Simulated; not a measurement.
# La4Cu4Si4, PBE: a self-consistent calculation at fixed positions

Program: an electronic-structure code (development build), plane waves with its own PAW datasets. The cell is strained, with displaced atoms. It was generated, and needn't be a real material.

## Input

Lengths are in Å, energies in eV and positions fractional. Keys for the starting density, mixing and convergence are left out.

```yaml
crystal:
  lattice:
    - [6.346917, 3.703539, 0.097563]
    - [-2.15808, 3.777049, -0.045649]
    - [0.136899, -0.021736, 8.303235]
  atoms:
    - { symbol: La, position: [0.002962, 0.035023, 0.01247] }
    - { symbol: La, position: [0.477812, 0.47646, 0.005814] }
    - { symbol: La, position: [0.979848, 0.037615, 0.507929] }
    - { symbol: La, position: [0.502618, 0.494016, 0.50725] }
    - { symbol: Cu, position: [0.134069, 0.498692, 0.208345] }
    - { symbol: Cu, position: [0.67385, 0.003309, 0.267198] }
    - { symbol: Cu, position: [0.352733, 0.91012, 0.757224] }
    - { symbol: Cu, position: [0.823871, 0.543133, 0.761017] }
    - { symbol: Si, position: [0.239958, 0.534635, 0.752259] }
    - { symbol: Si, position: [0.641745, 0.980642, 0.792154] }
    - { symbol: Si, position: [0.323503, 0.029059, 0.259826] }
    - { symbol: Si, position: [0.769141, 0.519433, 0.269184] }
kpoints:
  mp_grid: { grid: [3, 4, 2], shift: [0.0, 0.5, 0.5] }
magnetization:
  spin_polarized: false
scf:
  occupations: { method: fermi_dirac }
  lower_state_search: "off"
hamiltonian:
  pseudopotentials: { kind: paw }
  xc: pbe
basis:
  ecutwfc: 420
```

## Result

- Free energy: -54047.2804 eV per cell, -4503.9400 eV per atom (its zero depends on the PAW datasets)
- Energy extrapolated to zero smearing: -54047.1770 eV per cell
- Valence electrons: 136
- k-points at the start of the run: 12
- Spin: not polarised

Electrons near each atom are the smooth valence density's integral over a sphere (radii in Å: La 1.40, Cu 1.40, Si 1.40). The spheres may overlap, only waves up to 11 Å⁻¹ are summed, and the values aren't ionic charges.

| Atom | Electrons |
|---|---|
| La 1 | 8.20 |
| La 2 | 8.30 |
| La 3 | 8.13 |
| La 4 | 8.30 |
| Cu 5 | 18.51 |
| Cu 6 | 18.76 |
| Cu 7 | 19.22 |
| Cu 8 | 18.47 |
| Si 9 | 4.22 |
| Si 10 | 3.49 |
| Si 11 | 3.26 |
| Si 12 | 3.51 |

Long-wave Fourier components of the smooth valence density, as the integral over the cell of the density times exp(-iG·r), in electrons:

| h k l | d, Å | Re | Im |
|---|---|---|---|
| 0 0 1 | 8.300 | 5.20 | 0.39 |
| 1 0 0 | 7.346 | -2.10 | 3.71 |
| 1 0 1 | 5.574 | 5.65 | -13.5 |
| 1 0 -1 | 5.430 | 1.61 | 0.27 |
| 0 1 0 | 4.349 | -2.33 | 9.39 |
| 0 0 2 | 4.150 | -46.2 | -1.61 |
| 0 1 -1 | 3.886 | 8.56 | 2.83 |
| 0 1 1 | 3.819 | -19.8 | -2.40 |
| 1 1 0 | 3.758 | -10.5 | -1.97 |
| 1 -1 0 | 3.727 | -16.4 | 7.13 |
| 2 0 0 | 3.673 | -8.58 | 1.55 |
| 1 0 2 | 3.655 | -8.92 | -12.4 |
| 1 0 -2 | 3.573 | 12.1 | 3.18 |
| 1 -1 1 | 3.441 | 36.5 | -0.73 |

This state isn't known to be the ground state.
